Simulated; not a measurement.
# La3Mg3Tl3, BLYP with spin-orbit coupling: a self-consistent calculation at fixed positions

Program: an electronic-structure code (development build), plane waves with its own PAW datasets. The cell is strained, with displaced atoms. It was generated, and needn't be a real material.

## Input

Lengths are in Å, energies in eV and positions fractional. Keys for the starting density, mixing and convergence are left out.

```yaml
crystal:
  lattice:
    - [7.841642, 0.007043, -0.004086]
    - [-3.914721, 6.789726, 0.023748]
    - [-0.002499, 0.015328, 4.795651]
  atoms:
    - { symbol: La, position: [0.401063, 0.985512, 0.023496] }
    - { symbol: La, position: [0.614217, 0.605757, 0.002491] }
    - { symbol: La, position: [0.980151, 0.411747, 0.989628] }
    - { symbol: Mg, position: [0.750793, 0.990195, 0.49077] }
    - { symbol: Mg, position: [0.283496, 0.228203, 0.457671] }
    - { symbol: Mg, position: [0.012432, 0.770416, 0.457524] }
    - { symbol: Tl, position: [0.970135, 0.961016, 0.969087] }
    - { symbol: Tl, position: [0.7059, 0.359227, 0.500487] }
    - { symbol: Tl, position: [0.340571, 0.705727, 0.567945] }
kpoints:
  mp_grid: { grid: [3, 3, 4], shift: [0.0, 0.5, 0.5] }
magnetization:
  noncollinear: true
  spin_orbit: true
scf:
  occupations: { method: fermi_dirac, width: 0.0379 }
hamiltonian:
  pseudopotentials: { kind: paw_fr }
  xc: blyp
basis:
  ecutwfc: 420
```

## Result

- Free energy: -59130.6612 eV per cell, -6570.0735 eV per atom (its zero depends on the PAW datasets)
- Energy extrapolated to zero smearing: -59130.6551 eV per cell
- Valence electrons: 102
- k-points at the start of the run: 18
- Spin: spinor wavefunctions, with every site's spin moment under 0.01 μB

Electrons near each atom are the smooth valence density's integral over a sphere (radii in Å: La 1.40, Mg 1.40, Tl 1.40). The spheres may overlap, only waves up to 11 Å⁻¹ are summed, and the values aren't ionic charges.

| Atom | Electrons |
|---|---|
| La 1 | 8.24 |
| La 2 | 8.26 |
| La 3 | 8.21 |
| Mg 4 | 8.93 |
| Mg 5 | 8.86 |
| Mg 6 | 9.00 |
| Tl 7 | 11.59 |
| Tl 8 | 11.58 |
| Tl 9 | 11.55 |

Long-wave Fourier components of the smooth valence density, as its integral over the cell times exp(-iG·r), in electrons:

| h k l | d, Å | Re | Im |
|---|---|---|---|
| 1 0 0 | 6.797 | 4.08 | 4.71 |
| 0 1 0 | 6.793 | 6.58 | 7.08 |
| 1 -1 0 | 6.786 | 0.16 | -5.87 |
| 0 0 1 | 4.796 | -13.0 | 0.48 |
| 0 1 1 | 3.930 | -0.95 | 0.30 |
| 1 1 0 | 3.925 | 10.2 | 0.67 |
| 1 -1 -1 | 3.924 | 12.3 | 4.81 |
| 1 0 1 | 3.923 | 6.50 | 0.46 |
| 2 -1 0 | 3.921 | 6.42 | -3.31 |
| 1 -2 0 | 3.919 | 15.6 | 4.66 |
| 1 0 -1 | 3.914 | 5.44 | 2.08 |
| 1 -1 1 | 3.909 | 1.06 | -0.27 |
| 0 1 -1 | 3.906 | 6.15 | 3.25 |
| 2 0 0 | 3.398 | -2.90 | 8.90 |

This state isn't known to be the ground state.
